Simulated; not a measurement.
# Tl4Pd2Sr2, r2SCAN: a self-consistent calculation at fixed positions

Program: an electronic-structure code (development build), plane waves with its own PAW datasets. The cell matches entry 4313943 of the Crystallography Open Database, at 1.020 times its volume per atom.

## Input

Lengths are in Å, energies in eV and positions fractional. Keys for the starting density, mixing and convergence are left out.

```yaml
crystal:
  lattice:
    - [4.526227, 0.0, 0.0]
    - [2.263113, -5.541004, 0.0]
    - [0.0, 0.0, -8.202779]
  atoms:
    - { symbol: Tl, position: [0.14675, 0.7065, 0.44842] }
    - { symbol: Tl, position: [0.85325, 0.2935, 0.94842] }
    - { symbol: Tl, position: [0.85325, 0.2935, 0.55158] }
    - { symbol: Tl, position: [0.14675, 0.7065, 0.05158] }
    - { symbol: Pd, position: [0.28169, 0.43662, 0.75] }
    - { symbol: Pd, position: [0.71831, 0.56338, 0.25] }
    - { symbol: Sr, position: [0.43484, 0.13032, 0.25] }
    - { symbol: Sr, position: [0.56516, 0.86968, 0.75] }
kpoints:
  mp_grid: { grid: [4, 3, 3], shift: [0.0, 0.5, 0.5] }
magnetization:
  spin_polarized: false
scf:
  occupations: { method: fermi_dirac }
  lower_state_search: "off"
hamiltonian:
  pseudopotentials: { kind: paw }
  xc: r2scan
basis:
  ecutwfc: 500
```

## Result

- Free energy: -66920.0175 eV per cell, -8365.0022 eV per atom (its zero depends on the PAW datasets)
- Energy extrapolated to zero smearing: -66919.9493 eV per cell
- Valence electrons: 108
- k-points at the start of the run: 14
- Spin: not polarised

Electrons near each atom are the smooth valence density's integral over a sphere (radii in Å: Tl 1.40, Pd 1.40, Sr 1.40). The spheres may overlap, only waves up to 11 Å⁻¹ are summed, and the values aren't ionic charges.

| Atom | Electrons |
|---|---|
| Tl 1 | 11.36 |
| Tl 2 | 11.36 |
| Tl 3 | 11.36 |
| Tl 4 | 11.36 |
| Pd 5 | 17.30 |
| Pd 6 | 17.30 |
| Sr 7 | 8.02 |
| Sr 8 | 8.02 |

Long-wave Fourier components of the smooth valence density, as its integral over the cell times exp(-iG·r), in electrons:

| h k l | d, Å | Re | Im |
|---|---|---|---|
| 0 1 0 | 5.541 | -30.3 | 0.00 |
| 0 1 1 | 4.592 | 13.6 | 0.00 |
| 0 1 -1 | 4.592 | -13.6 | 0.00 |
| 1 0 0 | 4.190 | 5.05 | 0.00 |
| 1 1 0 | 4.190 | 5.06 | 0.00 |
| 0 0 2 | 4.101 | -11.9 | 0.00 |
| 1 0 1 | 3.732 | 13.4 | 0.00 |
| 1 0 -1 | 3.732 | -13.4 | 0.00 |
| 1 1 1 | 3.732 | -13.4 | 0.00 |
| 1 1 -1 | 3.732 | 13.4 | 0.00 |
| 0 1 2 | 3.297 | 9.70 | 0.00 |
| 0 1 -2 | 3.297 | 9.70 | 0.00 |
| 1 0 2 | 2.931 | 25.8 | 0.00 |
| 1 0 -2 | 2.931 | 25.8 | 0.00 |

This state isn't known to be the ground state.
